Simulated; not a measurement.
# TaIr3Pt2V2, r2SCAN: a self-consistent calculation at fixed positions

Program: an electronic-structure code (development build), plane waves with its own PAW datasets. The cell is a stack of two films. It was generated, and needn't be a real material.

## Input

Lengths are in Å, energies in eV and positions fractional. Keys for the starting density, mixing and convergence are left out.

```yaml
crystal:
  lattice:
    - [3.832156, -0.006319, 0.022768]
    - [0.006377, -3.891757, -0.056023]
    - [0.051914, 0.126589, 8.657432]
  atoms:
    - { symbol: Ta, position: [0.865626, 0.779404, 0.104397], spin: 0.0 }
    - { symbol: Ir, position: [0.29466, 0.765857, 0.335872], spin: 1.0 }
    - { symbol: Ir, position: [0.850917, 0.304274, 0.336667], spin: 1.0 }
    - { symbol: Ir, position: [0.323425, 0.30072, 0.093583], spin: 1.0 }
    - { symbol: Pt, position: [0.724258, 0.01607, 0.615997], spin: 0.0 }
    - { symbol: Pt, position: [0.221372, 0.019064, 0.828571], spin: 0.0 }
    - { symbol: V, position: [0.729559, 0.535752, 0.824014], spin: 2.0 }
    - { symbol: V, position: [0.250409, 0.511209, 0.62164], spin: 2.0 }
kpoints:
  mp_grid: { grid: [5, 5, 2], shift: [0.0, 0.0, 0.5] }
magnetization:
  spin_polarized: true
scf:
  occupations: { method: fermi_dirac }
hamiltonian:
  pseudopotentials: { kind: paw }
  xc: r2scan
basis:
  ecutwfc: 500
```

## Result

- Free energy: -76699.0822 eV per cell, -9587.3853 eV per atom (its zero depends on the PAW datasets)
- Energy extrapolated to zero smearing: -76698.9692 eV per cell
- Valence electrons: 126
- k-points at the start of the run: 25
- Spin: collinear
- Total spin moment of the cell: about 2.5 μB

Electrons near each atom are the smooth valence density's integral over a sphere (radii in Å: Ta 1.40, Ir 1.40, Pt 1.40, V 1.40). The spheres may overlap, only waves up to 11 Å⁻¹ are summed, and the values aren't ionic charges. The spin moments are the program's own, from other spheres that don't overlap.

| Atom | Electrons | Spin moment, μB |
|---|---|---|
| Ta 1 | 11.30 | 0.00 |
| Ir 2 | 16.07 | -0.10 |
| Ir 3 | 16.05 | -0.08 |
| Ir 4 | 16.17 | -0.05 |
| Pt 5 | 17.17 | -0.02 |
| Pt 6 | 17.28 | -0.03 |
| V 7 | 12.32 | 1.22 |
| V 8 | 12.24 | 1.25 |

Long-wave Fourier components of the smooth valence density, as its integral over the cell times exp(-iG·r), in electrons:

| h k l | d, Å | Re | Im |
|---|---|---|---|
| 0 0 1 | 8.654 | -1.72 | 2.20 |
| 0 0 2 | 4.327 | -16.6 | -2.03 |
| 0 1 0 | 3.890 | 1.76 | -2.72 |
| 1 0 0 | 3.832 | 2.96 | -6.54 |
| 0 1 -1 | 3.588 | -0.27 | -10.8 |
| 1 0 1 | 3.519 | -2.93 | -11.1 |
| 0 1 1 | 3.510 | -2.26 | 5.39 |
| 1 0 -1 | 3.488 | 2.91 | -3.29 |
| 0 1 -2 | 2.936 | 3.75 | -2.52 |
| 1 0 2 | 2.886 | -0.35 | 5.38 |
| 0 0 3 | 2.885 | 7.90 | -3.90 |
| 0 1 2 | 2.852 | -3.83 | -3.02 |
| 1 0 -2 | 2.852 | -4.71 | -4.73 |
| 1 1 0 | 2.735 | 3.34 | 0.14 |

This state isn't known to be the ground state.
